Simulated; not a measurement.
# NaBa2ReO6, r2SCAN: a self-consistent calculation at fixed positions

Program: an electronic-structure code (development build), plane waves with its own PAW datasets. The cell is strained, with displaced atoms. It was generated, and needn't be a real material.

## Input

Lengths are in Å, energies in eV and positions fractional. Keys for the starting density, mixing and convergence are left out.

```yaml
crystal:
  lattice:
    - [0.009654, 4.26614, 4.058656]
    - [4.140354, -0.016737, 4.085048]
    - [4.176122, 4.3283, -0.052506]
  atoms:
    - { symbol: Na, position: [0.507712, 0.497077, 0.50197] }
    - { symbol: Ba, position: [0.24539, 0.251072, 0.253398] }
    - { symbol: Ba, position: [0.747239, 0.746035, 0.749569] }
    - { symbol: Re, position: [0.990552, 0.012105, 0.002948] }
    - { symbol: O, position: [0.772983, 0.235191, 0.221648] }
    - { symbol: O, position: [0.223141, 0.764425, 0.236581] }
    - { symbol: O, position: [0.218372, 0.779887, 0.769185] }
    - { symbol: O, position: [0.767882, 0.225472, 0.781906] }
    - { symbol: O, position: [0.221579, 0.230901, 0.777944] }
    - { symbol: O, position: [0.785311, 0.773956, 0.21598] }
kpoints:
  mp_grid: { grid: [4, 4, 4], shift: [0.5, 0.0, 0.5] }
magnetization:
  spin_polarized: false
scf:
  occupations: { method: fermi_dirac }
  lower_state_search: "off"
hamiltonian:
  pseudopotentials: { kind: paw }
  xc: r2scan
basis:
  ecutwfc: 500
```

## Result

- Free energy: -27719.3791 eV per cell, -2771.9379 eV per atom (its zero depends on the PAW datasets)
- Energy extrapolated to zero smearing: -27719.3791 eV per cell
- Valence electrons: 80
- k-points at the start of the run: 32
- Spin: not polarised

Electrons near each atom are the smooth valence density's integral over a sphere (radii in Å: Na 1.40, Ba 1.40, Re 1.40, O 0.95). The spheres may overlap, only waves up to 11 Å⁻¹ are summed, and the values aren't ionic charges.

| Atom | Electrons |
|---|---|
| Na 1 | 8.59 |
| Ba 2 | 7.32 |
| Ba 3 | 7.32 |
| Re 4 | 14.97 |
| O 5 | 5.78 |
| O 6 | 5.68 |
| O 7 | 5.72 |
| O 8 | 5.73 |
| O 9 | 5.77 |
| O 10 | 5.79 |

Long-wave Fourier components of the smooth valence density, as the integral over the cell of the density times exp(-iG·r), in electrons:

| h k l | d, Å | Re | Im |
|---|---|---|---|
| 0 0 1 | 4.887 | 8.65 | -0.09 |
| 0 1 0 | 4.832 | 7.55 | -0.95 |
| 1 1 1 | 4.806 | 8.26 | -0.06 |
| 1 0 0 | 4.793 | 9.03 | 0.98 |
| 1 0 1 | 4.305 | 17.9 | 0.70 |
| 0 1 1 | 4.153 | 17.9 | -0.98 |
| 1 1 0 | 4.098 | 18.2 | 0.05 |
| 1 1 2 | 3.005 | 13.0 | -0.53 |
| 0 1 -1 | 2.996 | 13.1 | -1.32 |
| 1 -1 0 | 2.973 | 12.8 | 0.04 |
| 2 1 1 | 2.941 | 12.9 | 0.29 |
| 1 0 -1 | 2.926 | 13.0 | 1.71 |
| 1 2 1 | 2.908 | 12.4 | 0.12 |
| 1 0 2 | 2.598 | -0.24 | 1.03 |

This state isn't known to be the ground state.
